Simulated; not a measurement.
# Se2K4, HSE06: a self-consistent calculation at fixed positions

Program: an electronic-structure code (development build), plane waves with its own PAW datasets. The cell is strained, with displaced atoms. It was generated, and needn't be a real material.

## Input

Lengths are in Å, energies in eV and positions fractional. Keys for the starting density, mixing and convergence are left out.

```yaml
crystal:
  lattice:
    - [-3.818728, 7.632722, 3.7433]
    - [3.824035, -0.022795, 3.794198]
    - [3.835633, 3.84201, -0.034393]
  atoms:
    - { symbol: Se, position: [0.987745, 0.985832, 0.046044] }
    - { symbol: Se, position: [0.518552, 0.529097, 0.968506] }
    - { symbol: K, position: [0.120849, 0.402431, 0.229306] }
    - { symbol: K, position: [0.634621, 0.92677, 0.243518] }
    - { symbol: K, position: [0.375854, 0.089254, 0.781553] }
    - { symbol: K, position: [0.872065, 0.622235, 0.789028] }
kpoints:
  mp_grid: { grid: [1, 3, 3], shift: [0, 0, 0] }
magnetization:
  spin_polarized: false
scf:
  occupations: { method: cold, width: 0.0598 }
hamiltonian:
  pseudopotentials: { kind: paw }
  xc: hse06
basis:
  ecutwfc: 420
```

## Result

The hybrid ran on the mesh above. Its free energy and density were then corrected to a 2×4×4 mesh, by adding the change that a PBE run showed between the two meshes.

- Free energy: -17102.5753 eV per cell, -2850.4292 eV per atom (its zero depends on the PAW datasets)
- Valence electrons: 68
- k-points at the start of the run: 5
- Spin: not polarised

Electrons near each atom are the smooth valence density's integral over a sphere (radii in Å: Se 1.40, K 1.40). The spheres may overlap, only waves up to 11 Å⁻¹ are summed, and the values aren't ionic charges.

| Atom | Electrons |
|---|---|
| Se 1 | 15.04 |
| Se 2 | 15.03 |
| K 3 | 7.85 |
| K 4 | 7.87 |
| K 5 | 7.84 |
| K 6 | 7.87 |

Long-wave Fourier components of the smooth valence density, as its integral over the cell times exp(-iG·r), in electrons:

| h k l | d, Å | Re | Im |
|---|---|---|---|
| 1 0 0 | 8.773 | 0.42 | 3.65 |
| 1 0 1 | 4.646 | 0.76 | -4.72 |
| 0 1 1 | 4.610 | -2.64 | -2.57 |
| 0 1 0 | 4.603 | 1.54 | 3.92 |
| 0 0 1 | 4.444 | 30.3 | -1.47 |
| 1 -1 0 | 4.426 | 22.6 | 0.55 |
| 1 1 1 | 4.390 | 27.9 | -3.27 |
| 2 0 0 | 4.386 | 25.9 | -1.00 |
| 2 0 1 | 3.834 | 1.24 | -0.25 |
| 1 -1 -1 | 3.829 | 0.75 | -1.25 |
| 1 1 0 | 3.798 | 0.92 | -0.01 |
| 2 -1 0 | 3.516 | 1.04 | 2.30 |
| 1 0 -1 | 3.515 | 0.03 | 8.37 |
| 2 1 1 | 3.478 | -1.94 | 3.19 |

This state isn't known to be the ground state.
